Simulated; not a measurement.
# Se4SnAgCu2, LDA: a self-consistent calculation at fixed positions

Program: an electronic-structure code (development build), plane waves with its own PAW datasets. The cell is a known structure type with other elements put in, at an estimated volume. It was generated, and needn't be a real material.

## Input

Lengths are in Å, energies in eV and positions fractional. Keys for the starting density, mixing and convergence are left out.

```yaml
crystal:
  lattice:
    - [0.0, 5.764152, 0.0]
    - [5.764152, 0.0, 0.0]
    - [2.882076, 2.882076, -5.633973]
  atoms:
    - { symbol: Se, position: [0.39975, 0.39975, 0.7247] }
    - { symbol: Se, position: [0.60025, 0.12445, 0.2753] }
    - { symbol: Se, position: [0.87555, 0.87555, 0.7247] }
    - { symbol: Se, position: [0.12445, 0.60025, 0.2753] }
    - { symbol: Sn, position: [0.5, 0.5, 0.0] }
    - { symbol: Ag, position: [0.0, 0.0, 0.0] }
    - { symbol: Cu, position: [0.75, 0.25, 0.5] }
    - { symbol: Cu, position: [0.25, 0.75, 0.5] }
kpoints:
  mp_grid: { grid: [4, 4, 3], shift: [0.0, 0.0, 0.0] }
magnetization:
  spin_polarized: false
scf:
  occupations: { method: tetrahedron }
  lower_state_search: "off"
hamiltonian:
  pseudopotentials: { kind: paw }
  xc: lda
basis:
  ecutwfc: 420
```

## Result

- Free energy: -47983.4691 eV per cell, -5997.9336 eV per atom (its zero depends on the PAW datasets)
- Valence electrons: 135
- k-points at the start of the run: 17
- Spin: not polarised

Electrons near each atom are the smooth valence density's integral over a sphere (radii in Å: Se 1.40, Sn 1.40, Ag 1.40, Cu 1.40). The spheres may overlap, only waves up to 11 Å⁻¹ are summed, and the values aren't ionic charges.

| Atom | Electrons |
|---|---|
| Se 1 | 15.12 |
| Se 2 | 15.13 |
| Se 3 | 15.13 |
| Se 4 | 15.13 |
| Sn 5 | 12.46 |
| Ag 6 | 18.04 |
| Cu 7 | 18.63 |
| Cu 8 | 18.63 |

Long-wave Fourier components of the smooth valence density, as its integral over the cell times exp(-iG·r), in electrons:

| h k l | d, Å | Re | Im |
|---|---|---|---|
| 0 0 1 | 5.634 | -15.5 | 0.00 |
| 0 1 0 | 5.132 | 2.44 | 0.00 |
| 0 1 1 | 5.132 | 2.44 | 0.00 |
| 1 0 0 | 5.132 | 2.44 | 0.00 |
| 1 0 1 | 5.132 | 2.44 | 0.00 |
| 1 1 1 | 4.076 | -7.20 | 0.00 |
| 1 -1 0 | 4.076 | -7.21 | 0.00 |
| 1 1 0 | 3.302 | 52.4 | 45.2 |
| 1 1 2 | 3.302 | 52.4 | -45.2 |
| 1 -1 1 | 3.302 | 52.4 | 45.2 |
| 1 -1 -1 | 3.302 | 52.4 | -45.2 |
| 0 1 2 | 3.147 | 7.60 | 0.00 |
| 0 1 -1 | 3.147 | 7.60 | 0.00 |
| 1 0 2 | 3.147 | 7.60 | 0.00 |

This state isn't known to be the ground state.
